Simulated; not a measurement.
# ITeZn2, HSE06 with spin-orbit coupling: a self-consistent calculation at fixed positions

Program: an electronic-structure code (development build), plane waves with its own PAW datasets. The cell is a known structure type with other elements put in, at an estimated volume. It was generated, and needn't be a real material.

## Input

Lengths are in Å, energies in eV and positions fractional. Keys for the starting density, mixing and convergence are left out.

```yaml
crystal:
  lattice:
    - [2.099138, 3.635812, 0.0]
    - [-2.099138, 3.635812, 0.0]
    - [0.0, -2.423874, 7.280794]
  atoms:
    - { symbol: I, position: [0.0, 0.0, 0.0] }
    - { symbol: Te, position: [0.5, 0.5, 0.5] }
    - { symbol: Zn, position: [0.23266, 0.23266, 0.69798] }
    - { symbol: Zn, position: [0.76734, 0.76734, 0.30202] }
kpoints:
  mp_grid: { grid: [3, 3, 2], shift: [0, 0, 0] }
magnetization:
  noncollinear: true
  spin_orbit: true
scf:
  occupations: { method: cold, width: 0.0897 }
hamiltonian:
  pseudopotentials: { kind: paw_fr }
  xc: hse06
basis:
  ecutwfc: 420
```

## Result

The hybrid ran on the mesh above. Its free energy and density were then corrected to a 5×5×3 mesh, by adding the change that a PBE run showed between the two meshes.

- Free energy: -21135.3651 eV per cell, -5283.8413 eV per atom (its zero depends on the PAW datasets)
- Valence electrons: 57
- k-points at the start of the run: 8
- Spin: spinor wavefunctions, with every site's spin moment under 0.01 μB

Electrons near each atom are the smooth valence density's integral over a sphere (radii in Å: I 1.40, Te 1.40, Zn 1.40). The spheres may overlap, only waves up to 11 Å⁻¹ are summed, and the values aren't ionic charges.

| Atom | Electrons |
|---|---|
| I 1 | 15.05 |
| Te 2 | 14.14 |
| Zn 3 | 10.92 |
| Zn 4 | 10.92 |

Long-wave Fourier components of the smooth valence density, as its integral over the cell times exp(-iG·r), in electrons:

| h k l | d, Å | Re | Im |
|---|---|---|---|
| 0 0 1 | 7.281 | -6.13 | 0.00 |
| 0 0 2 | 3.640 | 8.09 | 0.00 |
| 0 1 0 | 3.587 | 2.80 | 0.00 |
| 1 0 0 | 3.587 | 2.80 | 0.00 |
| 1 1 -1 | 3.587 | 2.80 | 0.00 |
| 0 1 -1 | 3.450 | 4.24 | 0.00 |
| 1 0 -1 | 3.450 | 4.24 | 0.00 |
| 1 1 0 | 3.450 | 4.25 | 0.00 |
| 0 1 1 | 3.026 | 34.9 | 0.00 |
| 1 0 1 | 3.026 | 34.9 | 0.00 |
| 1 1 -2 | 3.026 | 34.9 | 0.00 |
| 0 1 -2 | 2.795 | 9.15 | 0.00 |
| 1 0 -2 | 2.795 | 9.15 | 0.00 |
| 1 1 1 | 2.795 | 9.16 | 0.00 |

This state isn't known to be the ground state.
